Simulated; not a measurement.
# Au4I4, PBE: a self-consistent calculation at fixed positions

Program: an electronic-structure code (development build), plane waves with its own PAW datasets. The cell is a crystal's, with a point defect. It was generated, and needn't be a real material.

## Input

Lengths are in Å, energies in eV and positions fractional. Keys for the starting density, mixing and convergence are left out.

```yaml
crystal:
  lattice:
    - [4.217883, -2.0e-05, 0.000245]
    - [-2.0e-05, 4.218839, 0.000301]
    - [0.000775, 0.000951, 13.31357]
  atoms:
    - { symbol: Au, position: [0.986724, 0.016347, 0.002845] }
    - { symbol: I, position: [0.504305, 0.011314, 0.502435] }
    - { symbol: Au, position: [0.501415, 0.491879, 0.995085] }
    - { symbol: Au, position: [0.017012, 0.509956, 0.499323] }
    - { symbol: I, position: [0.261081, 0.269767, 0.154954] }
    - { symbol: Au, position: [0.24471, 0.254679, 0.659401] }
    - { symbol: I, position: [0.733012, 0.744304, 0.351004] }
    - { symbol: I, position: [0.752278, 0.751728, 0.848244] }
kpoints:
  mp_grid: { grid: [4, 4, 2], shift: [0.0, 0.0, 0.5] }
magnetization:
  spin_polarized: false
scf:
  occupations: { method: fermi_dirac }
  lower_state_search: "off"
hamiltonian:
  pseudopotentials: { kind: paw }
  xc: pbe
total_charge: 2
basis:
  ecutwfc: 420
```

## Result

- Free energy: -82664.8603 eV per cell, -10333.1075 eV per atom (its zero depends on the PAW datasets)
- Energy extrapolated to zero smearing: -82664.7783 eV per cell
- Valence electrons: 142
- k-points at the start of the run: 16
- Spin: not polarised

Electrons near each atom are the smooth valence density's integral over a sphere (radii in Å: Au 1.40, I 1.40). The spheres may overlap, only waves up to 11 Å⁻¹ are summed, and the values aren't ionic charges.

| Atom | Electrons |
|---|---|
| Au 1 | 17.78 |
| I 2 | 15.08 |
| Au 3 | 17.84 |
| Au 4 | 17.82 |
| I 5 | 15.04 |
| Au 6 | 17.68 |
| I 7 | 15.14 |
| I 8 | 15.07 |

Long-wave Fourier components of the smooth valence density, as its integral over the cell times exp(-iG·r), in electrons:

| h k l | d, Å | Re | Im |
|---|---|---|---|
| 0 0 1 | 13.314 | 1.12 | 2.55 |
| 0 0 2 | 6.657 | 43.9 | -0.91 |
| 0 0 3 | 4.438 | 3.93 | -0.37 |
| 0 1 0 | 4.219 | -4.44 | -4.13 |
| 1 0 0 | 4.218 | 0.39 | -1.91 |
| 0 1 1 | 4.022 | 3.47 | -0.63 |
| 0 1 -1 | 4.022 | -0.07 | -2.45 |
| 1 0 1 | 4.021 | -0.20 | 4.54 |
| 1 0 -1 | 4.021 | -3.51 | 1.83 |
| 0 1 2 | 3.564 | -45.6 | 0.14 |
| 0 1 -2 | 3.563 | 43.2 | 0.86 |
| 1 0 2 | 3.563 | -42.1 | 1.19 |
| 1 0 -2 | 3.563 | 46.5 | 4.19 |
| 0 0 4 | 3.328 | 14.6 | 4.37 |

This state isn't known to be the ground state.
